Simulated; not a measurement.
# BeSr, r2SCAN: a self-consistent calculation at fixed positions

Program: an electronic-structure code (development build), plane waves with its own PAW datasets. The cell is a known structure type with other elements put in, then strained and with its atoms displaced. It was generated, and needn't be a real material.

## Input

Lengths are in Å, energies in eV and positions fractional. Keys for the starting density, mixing and convergence are left out.

```yaml
crystal:
  lattice:
    - [-0.055206, 2.558183, 2.628307]
    - [2.511132, -0.008171, 2.581273]
    - [2.542879, 2.542896, -0.039918]
  atoms:
    - { symbol: Be, position: [0.480893, 0.538352, 0.433475] }
    - { symbol: Sr, position: [0.952807, 0.02791, 0.042349] }
kpoints:
  mp_grid: { grid: [6, 6, 6], shift: [0.5, 0.0, 0.5] }
magnetization:
  spin_polarized: false
scf:
  occupations: { method: gaussian, width: 0.0163 }
  lower_state_search: "off"
hamiltonian:
  pseudopotentials: { kind: paw }
  xc: r2scan
basis:
  ecutwfc: 500
```

## Result

- Free energy: -3643.6218 eV per cell, -1821.8109 eV per atom (its zero depends on the PAW datasets)
- Energy extrapolated to zero smearing: -3643.6216 eV per cell
- Valence electrons: 12
- k-points at the start of the run: 108
- Spin: not polarised

Electrons near each atom are the smooth valence density's integral over a sphere (radii in Å: Be 1.31, Sr 1.40). The spheres may overlap, only waves up to 11 Å⁻¹ are summed, and the values aren't ionic charges.

| Atom | Electrons |
|---|---|
| Be 1 | 2.01 |
| Sr 2 | 8.50 |

Long-wave Fourier components of the smooth valence density, as its integral over the cell times exp(-iG·r), in electrons:

| h k l | d, Å | Re | Im |
|---|---|---|---|
| 1 0 0 | 3.021 | 3.87 | 1.29 |
| 0 0 1 | 2.997 | 3.95 | -1.44 |
| 0 1 0 | 2.949 | 3.93 | -0.66 |
| 1 1 1 | 2.936 | 3.97 | -0.80 |
| 1 1 0 | 2.624 | 4.16 | 0.40 |
| 1 0 1 | 2.554 | 4.00 | 0.31 |
| 0 1 1 | 2.554 | 3.70 | -1.50 |
| 1 0 -1 | 1.861 | 1.57 | 1.05 |
| 2 1 1 | 1.833 | 1.76 | 0.25 |
| 0 1 -1 | 1.828 | 1.76 | 0.20 |
| 1 -1 0 | 1.814 | 1.54 | 0.79 |
| 1 2 1 | 1.800 | 1.58 | -0.56 |
| 1 1 2 | 1.798 | 1.52 | -0.73 |
| 2 1 0 | 1.592 | 1.05 | 0.43 |

This state isn't known to be the ground state.
